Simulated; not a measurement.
# Sb2Mn2, PBE: a self-consistent calculation at fixed positions

Program: an electronic-structure code (development build), plane waves with its own PAW datasets. The cell matches entry 1539189 of the Crystallography Open Database, at 1.010 times its volume per atom.

## Input

Lengths are in Å, energies in eV and positions fractional. Keys for the starting density, mixing and convergence are left out.

```yaml
crystal:
  lattice:
    - [2.071595, 3.588103, 0.0]
    - [-2.071595, 3.588103, 0.0]
    - [0.0, 0.0, 5.818523]
  atoms:
    - { symbol: Sb, position: [0.3333, 0.3334, 0.25] }
    - { symbol: Sb, position: [0.6666, 0.6667, 0.75] }
    - { symbol: Mn, position: [0.0, 0.0, 0.0] }
    - { symbol: Mn, position: [0.0, 0.0, 0.5] }
kpoints:
  mp_grid: { grid: [5, 5, 3], shift: [0.0, 0.0, 0.0] }
magnetization:
  spin_polarized: false
scf:
  occupations: { method: fermi_dirac, width: 0.0537 }
  lower_state_search: "off"
hamiltonian:
  pseudopotentials: { kind: paw }
  xc: pbe
basis:
  ecutwfc: 420
```

## Result

- Free energy: -20764.5986 eV per cell, -5191.1496 eV per atom (its zero depends on the PAW datasets)
- Energy extrapolated to zero smearing: -20764.5475 eV per cell
- Valence electrons: 60
- k-points at the start of the run: 18
- Spin: not polarised

Electrons near each atom are the smooth valence density's integral over a sphere (radii in Å: Sb 1.40, Mn 1.40). The spheres may overlap, only waves up to 11 Å⁻¹ are summed, and the values aren't ionic charges.

| Atom | Electrons |
|---|---|
| Sb 1 | 13.09 |
| Sb 2 | 13.09 |
| Mn 3 | 14.31 |
| Mn 4 | 14.31 |

Long-wave Fourier components of the smooth valence density, as its integral over the cell times exp(-iG·r), in electrons:

| h k l | d, Å | Re | Im |
|---|---|---|---|
| 0 1 0 | 3.588 | 12.8 | 0.00 |
| 1 0 0 | 3.588 | 12.8 | 0.00 |
| 1 1 0 | 3.588 | 12.8 | 0.00 |
| 0 1 1 | 3.054 | -15.5 | 0.00 |
| 0 1 -1 | 3.054 | 15.5 | 0.00 |
| 1 0 1 | 3.054 | -15.5 | 0.00 |
| 1 0 -1 | 3.054 | 15.5 | 0.00 |
| 1 1 1 | 3.054 | 15.5 | 0.00 |
| 1 1 -1 | 3.054 | -15.5 | 0.00 |
| 0 0 2 | 2.909 | 3.09 | 0.00 |
| 0 1 2 | 2.260 | 23.5 | 0.00 |
| 0 1 -2 | 2.260 | 23.5 | 0.00 |
| 1 0 2 | 2.260 | 23.5 | 0.00 |
| 1 0 -2 | 2.260 | 23.5 | 0.00 |

This state isn't known to be the ground state.
